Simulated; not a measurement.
# Fe2O2Cl2, PBE +U: a self-consistent calculation at fixed positions

Program: an electronic-structure code (development build), plane waves with its own PAW datasets. The cell is a known structure type with other elements put in, then strained and with its atoms displaced. It was generated, and needn't be a real material.

## Input

Lengths are in Å, energies in eV and positions fractional. Keys for the starting density, mixing and convergence are left out.

```yaml
crystal:
  lattice:
    - [3.565965, -0.007623, -0.003539]
    - [-0.007623, 3.561371, 0.009629]
    - [-0.005973, 0.016254, 5.987931]
  atoms:
    - { symbol: Fe, position: [0.99399, 0.501671, 0.174874], spin: 4.0 }
    - { symbol: Fe, position: [0.506246, 0.997402, 0.813834], spin: -4.0 }
    - { symbol: O, position: [0.002899, 0.997482, 0.001437], spin: 0.0 }
    - { symbol: O, position: [0.500436, 0.509052, 0.994874], spin: 0.0 }
    - { symbol: Cl, position: [0.980558, 0.490959, 0.645484], spin: 0.0 }
    - { symbol: Cl, position: [0.50788, 0.99509, 0.351689], spin: 0.0 }
kpoints:
  mp_grid: { grid: [5, 5, 3], shift: [0.0, 0.0, 0.5] }
magnetization:
  spin_polarized: true
scf:
  occupations: { method: fermi_dirac }
hamiltonian:
  pseudopotentials: { kind: paw }
  xc: pbe
  hubbard:
    projectors: all-electron-ortho-atomic
    sites: [{ species: Fe, l: d, u_eff: 1.93 }]
basis:
  ecutwfc: 420
```

## Result

- Free energy: -12251.5431 eV per cell, -2041.9238 eV per atom (its zero depends on the PAW datasets)
- Energy extrapolated to zero smearing: -12251.5352 eV per cell
- Valence electrons: 58
- k-points at the start of the run: 38
- Spin: collinear
- Total spin moment of the cell: about 0.0 μB

Electrons near each atom are the smooth valence density's integral over a sphere (radii in Å: Fe 1.40, O 0.95, Cl 1.28). The spheres may overlap, only waves up to 11 Å⁻¹ are summed, and the values aren't ionic charges. The spin moments are the program's own, from other spheres that don't overlap.

| Atom | Electrons | Spin moment, μB |
|---|---|---|
| Fe 1 | 15.26 | 3.69 |
| Fe 2 | 15.21 | -3.68 |
| O 3 | 5.66 | 0.00 |
| O 4 | 5.66 | 0.00 |
| Cl 5 | 6.27 | -0.08 |
| Cl 6 | 6.26 | 0.07 |

Long-wave Fourier components of the smooth valence density, as its integral over the cell times exp(-iG·r), in electrons:

| h k l | d, Å | Re | Im |
|---|---|---|---|
| 0 0 1 | 5.988 | 16.2 | 0.50 |
| 1 0 0 | 3.566 | -0.03 | 1.61 |
| 0 1 0 | 3.561 | 0.02 | 0.57 |
| 0 1 1 | 3.068 | -0.48 | 15.0 |
| 1 0 -1 | 3.067 | 0.93 | 14.8 |
| 1 0 1 | 3.061 | 0.45 | -15.0 |
| 0 1 -1 | 3.054 | -0.85 | -14.0 |
| 0 0 2 | 2.994 | -7.21 | -0.84 |
| 1 -1 0 | 2.525 | -17.5 | 0.19 |
| 1 1 0 | 2.514 | -17.4 | -0.69 |
| 1 -1 -1 | 2.331 | 2.54 | 0.24 |
| 1 -1 1 | 2.322 | 1.19 | -0.13 |
| 1 1 1 | 2.320 | 1.72 | -0.20 |
| 1 1 -1 | 2.316 | 1.90 | 0.11 |

This state isn't known to be the ground state.
